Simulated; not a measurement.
# O8Rb8Hg3, r2SCAN: a self-consistent calculation at fixed positions

Program: an electronic-structure code (development build), plane waves with its own PAW datasets. The cell is a crystal's, with a point defect. It was generated, and needn't be a real material.

## Input

Lengths are in Å, energies in eV and positions fractional. Keys for the starting density, mixing and convergence are left out.

```yaml
crystal:
  lattice:
    - [2.097687, 2.213198, 7.125284]
    - [8.112625, 0.11018, 0.04888]
    - [4.166492, 8.316765, 0.164417]
  atoms:
    - { symbol: O, position: [0.292006, 0.452612, 0.909195] }
    - { symbol: O, position: [0.268651, 0.962458, 0.935338] }
    - { symbol: O, position: [0.269976, 0.229272, 0.436209] }
    - { symbol: O, position: [0.270905, 0.692262, 0.460847] }
    - { symbol: O, position: [0.700851, 0.28045, 0.590912] }
    - { symbol: O, position: [0.702751, 0.792629, 0.562163] }
    - { symbol: O, position: [0.714069, 0.027964, 0.091837] }
    - { symbol: O, position: [0.709775, 0.543413, 0.062527] }
    - { symbol: Rb, position: [0.678004, 0.175488, 0.335662] }
    - { symbol: Rb, position: [0.680006, 0.687389, 0.328207] }
    - { symbol: Rb, position: [0.684582, 0.428818, 0.816749] }
    - { symbol: Rb, position: [0.662539, 0.893809, 0.859744] }
    - { symbol: Rb, position: [0.319433, 0.10441, 0.142976] }
    - { symbol: Rb, position: [0.32625, 0.566443, 0.171699] }
    - { symbol: Rb, position: [0.322759, 0.311373, 0.693137] }
    - { symbol: Rb, position: [0.302733, 0.839073, 0.693951] }
    - { symbol: Hg, position: [0.963326, 0.511706, 0.0143] }
    - { symbol: Hg, position: [0.010906, 0.243988, 0.503928] }
    - { symbol: Hg, position: [0.999262, 0.753842, 0.484821] }
kpoints:
  mp_grid: { grid: [3, 3, 3], shift: [0.0, 0.0, 0.0] }
magnetization:
  spin_polarized: false
scf:
  occupations: { method: fermi_dirac }
  lower_state_search: "off"
hamiltonian:
  pseudopotentials: { kind: paw }
  xc: r2scan
basis:
  ecutwfc: 500
```

## Result

- Free energy: -72251.4802 eV per cell, -3802.7095 eV per atom (its zero depends on the PAW datasets)
- Energy extrapolated to zero smearing: -72251.2100 eV per cell
- Valence electrons: 180
- k-points at the start of the run: 14
- Spin: not polarised

Electrons near each atom are the smooth valence density's integral over a sphere (radii in Å: O 0.95, Rb 1.40, Hg 1.40). The spheres may overlap, only waves up to 11 Å⁻¹ are summed, and the values aren't ionic charges.

| Atom | Electrons |
|---|---|
| O 1 | 5.50 |
| O 2 | 5.42 |
| O 3 | 5.69 |
| O 4 | 5.56 |
| O 5 | 5.50 |
| O 6 | 5.54 |
| O 7 | 5.40 |
| O 8 | 5.75 |
| Rb 9 | 7.49 |
| Rb 10 | 7.50 |
| Rb 11 | 7.50 |
| Rb 12 | 7.50 |
| Rb 13 | 7.50 |
| Rb 14 | 7.49 |
| Rb 15 | 7.52 |
| Rb 16 | 7.49 |
| Hg 17 | 18.94 |
| Hg 18 | 18.91 |
| Hg 19 | 18.76 |

Long-wave Fourier components of the smooth valence density, as its integral over the cell times exp(-iG·r), in electrons:

| h k l | d, Å | Re | Im |
|---|---|---|---|
| 0 0 1 | 7.855 | -15.6 | 0.09 |
| 0 1 0 | 7.150 | -17.6 | 0.59 |
| 1 0 0 | 7.075 | 17.6 | 1.93 |
| 0 1 1 | 6.797 | -15.0 | 2.47 |
| 1 0 1 | 6.319 | -15.4 | -0.02 |
| 1 1 1 | 6.241 | -13.7 | -2.10 |
| 1 1 0 | 5.366 | -19.5 | -1.51 |
| 1 -1 0 | 4.748 | -8.84 | -4.91 |
| 1 0 -1 | 4.596 | -21.9 | 7.00 |
| 1 1 2 | 4.516 | -22.3 | -3.23 |
| 0 1 -1 | 4.477 | -17.1 | 1.48 |
| 0 1 2 | 4.220 | -16.9 | 4.85 |
| 1 -1 -1 | 4.167 | -16.1 | -5.77 |
| 1 0 2 | 3.999 | 47.5 | 2.14 |

This state isn't known to be the ground state.
